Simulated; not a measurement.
# B2I6, a composed functional: a self-consistent calculation at fixed positions

Program: an electronic-structure code (development build), plane waves with its own PAW datasets. The cell matches entry 1511187 of the Crystallography Open Database, at 0.994 times its volume per atom.

## Input

Lengths are in Å, energies in eV and positions fractional. Keys for the starting density, mixing and convergence are left out.

```yaml
crystal:
  lattice:
    - [3.491009, 6.046602, 0.0]
    - [-3.491009, 6.046602, 0.0]
    - [0.0, 0.0, 7.246366]
  atoms:
    - { symbol: B, position: [0.6667, 0.6666, 0.25] }
    - { symbol: B, position: [0.3334, 0.3333, 0.75] }
    - { symbol: I, position: [0.35498, 0.96175, 0.25] }
    - { symbol: I, position: [0.03825, 0.31673, 0.75] }
    - { symbol: I, position: [0.68327, 0.35498, 0.25] }
    - { symbol: I, position: [0.64502, 0.03825, 0.75] }
    - { symbol: I, position: [0.96175, 0.68327, 0.25] }
    - { symbol: I, position: [0.31673, 0.64502, 0.75] }
kpoints:
  mp_grid: { grid: [3, 3, 3], shift: [0.0, 0.0, 0.0] }
magnetization:
  spin_polarized: false
scf:
  occupations: { method: fermi_dirac }
  lower_state_search: "off"
hamiltonian:
  pseudopotentials: { kind: paw }
  xc:
    exchange: { pbe: { weight: 1.0, kappa: 1.149, mu: 0.2135 } }
    correlation: pbesol
basis:
  ecutwfc: 420
```

## Result

- Free energy: -45451.0886 eV per cell, -5681.3861 eV per atom (its zero depends on the PAW datasets)
- Energy extrapolated to zero smearing: -45451.0886 eV per cell
- Valence electrons: 108
- k-points at the start of the run: 10
- Spin: not polarised

Electrons near each atom are the smooth valence density's integral over a sphere (radii in Å: B 1.15, I 1.40). The spheres may overlap, only waves up to 11 Å⁻¹ are summed, and the values aren't ionic charges.

| Atom | Electrons |
|---|---|
| B 1 | 2.83 |
| B 2 | 2.83 |
| I 3 | 15.16 |
| I 4 | 15.16 |
| I 5 | 15.16 |
| I 6 | 15.16 |
| I 7 | 15.16 |
| I 8 | 15.16 |

Long-wave Fourier components of the smooth valence density, as its integral over the cell times exp(-iG·r), in electrons:

| h k l | d, Å | Re | Im |
|---|---|---|---|
| 1 0 0 | 6.047 | -3.81 | 0.00 |
| 0 1 0 | 6.047 | -3.81 | 0.00 |
| 1 1 0 | 6.047 | -3.81 | 0.00 |
| 0 1 1 | 4.643 | 13.2 | 0.00 |
| 0 1 -1 | 4.643 | -13.2 | 0.00 |
| 1 0 1 | 4.643 | 13.2 | 0.00 |
| 1 0 -1 | 4.643 | -13.2 | 0.00 |
| 1 1 1 | 4.643 | -13.2 | 0.00 |
| 1 1 -1 | 4.643 | 13.2 | 0.00 |
| 0 0 2 | 3.623 | -73.1 | 0.00 |
| 1 -1 0 | 3.491 | -29.5 | 0.00 |
| 2 1 0 | 3.491 | -29.5 | 0.00 |
| 1 2 0 | 3.491 | -29.5 | 0.00 |
| 1 -1 1 | 3.145 | -52.3 | 0.00 |

This state isn't known to be the ground state.
